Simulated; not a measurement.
# B4P2Fe9Ni, PBE: a self-consistent calculation at fixed positions

Program: an electronic-structure code (development build), plane waves with its own PAW datasets. The cell is a crystal's, with a point defect. It was generated, and needn't be a real material.

## Input

Lengths are in Å, energies in eV and positions fractional. Keys for the starting density, mixing and convergence are left out.

```yaml
crystal:
  lattice:
    - [0.124806, 5.350905, 0.043764]
    - [5.29113, 0.124806, -0.049421]
    - [2.75454, 2.696614, -5.02762]
  atoms:
    - { symbol: B, position: [0.879168, 0.378689, 0.001353], spin: 0.0 }
    - { symbol: B, position: [0.38109, 0.124798, 0.992379], spin: 0.0 }
    - { symbol: B, position: [0.122636, 0.620163, 0.001822], spin: 0.0 }
    - { symbol: B, position: [0.620905, 0.879339, 0.995935], spin: 0.0 }
    - { symbol: P, position: [0.254558, 0.241364, 0.492588], spin: 0.0 }
    - { symbol: P, position: [0.745834, 0.75587, 0.4986], spin: 0.0 }
    - { symbol: Fe, position: [0.007646, 0.999342, 0.000294], spin: 4.0 }
    - { symbol: Fe, position: [0.494671, 0.499095, 0.004912], spin: -4.0 }
    - { symbol: Fe, position: [0.810914, 0.306307, 0.722939], spin: 4.0 }
    - { symbol: Fe, position: [0.318239, 0.476431, 0.712844], spin: -4.0 }
    - { symbol: Fe, position: [0.473825, 0.974693, 0.71798], spin: 4.0 }
    - { symbol: Fe, position: [0.97036, 0.798665, 0.728247], spin: -4.0 }
    - { symbol: Fe, position: [0.690377, 0.532245, 0.28568], spin: 4.0 }
    - { symbol: Fe, position: [0.192917, 0.685384, 0.280357], spin: -4.0 }
    - { symbol: Ni, position: [0.033067, 0.205491, 0.272688], spin: 2.0 }
    - { symbol: Fe, position: [0.522199, 0.030722, 0.280329], spin: -4.0 }
kpoints:
  mp_grid: { grid: [4, 4, 4], shift: [0.0, 0.5, 0.0] }
magnetization:
  spin_polarized: true
scf:
  occupations: { method: fermi_dirac, width: 0.0316 }
hamiltonian:
  pseudopotentials: { kind: paw }
  xc: pbe
total_charge: -1
basis:
  ecutwfc: 420
```

## Result

- Free energy: -48284.2627 eV per cell, -3017.7664 eV per atom (its zero depends on the PAW datasets)
- Energy extrapolated to zero smearing: -48284.2412 eV per cell
- Valence electrons: 185
- k-points at the start of the run: 32
- Spin: collinear
- Total spin moment of the cell: about -11.7 μB

Electrons near each atom are the smooth valence density's integral over a sphere (radii in Å: B 1.15, P 1.39, Fe 1.40, Ni 1.38). The spheres may overlap, only waves up to 11 Å⁻¹ are summed, and the values aren't ionic charges. The spin moments are the program's own, from other spheres that don't overlap.

| Atom | Electrons | Spin moment, μB |
|---|---|---|
| B 1 | 3.45 | 0.06 |
| B 2 | 3.50 | 0.05 |
| B 3 | 3.52 | 0.06 |
| B 4 | 3.50 | 0.05 |
| P 5 | 5.87 | 0.04 |
| P 6 | 5.78 | 0.04 |
| Fe 7 | 16.92 | -1.45 |
| Fe 8 | 17.00 | -1.45 |
| Fe 9 | 16.66 | -1.29 |
| Fe 10 | 16.65 | -1.39 |
| Fe 11 | 16.78 | -1.17 |
| Fe 12 | 16.71 | -1.24 |
| Fe 13 | 16.64 | -1.12 |
| Fe 14 | 16.70 | -1.36 |
| Ni 15 | 18.62 | -0.06 |
| Fe 16 | 16.78 | -1.16 |

Long-wave Fourier components of the smooth valence density, as its integral over the cell times exp(-iG·r), in electrons:

| h k l | d, Å | Re | Im |
|---|---|---|---|
| 0 0 1 | 5.024 | 9.24 | -2.58 |
| 1 0 0 | 4.753 | 0.78 | -2.01 |
| 0 1 1 | 4.715 | -1.89 | 0.93 |
| 1 0 1 | 4.686 | -0.29 | -2.54 |
| 0 1 0 | 4.641 | -1.43 | -2.17 |
| 1 1 1 | 3.851 | 0.40 | 1.85 |
| 1 -1 0 | 3.673 | 2.65 | 1.78 |
| 1 1 2 | 3.059 | 22.5 | 0.74 |
| 1 1 0 | 3.054 | 19.0 | -2.15 |
| 1 -1 -1 | 3.001 | 17.7 | 0.78 |
| 1 -1 1 | 2.930 | 23.4 | -2.13 |
| 1 0 -1 | 2.860 | 3.57 | 1.50 |
| 0 1 2 | 2.854 | -0.38 | 2.74 |
| 1 0 2 | 2.817 | -4.03 | 1.36 |

This state isn't known to be the ground state.
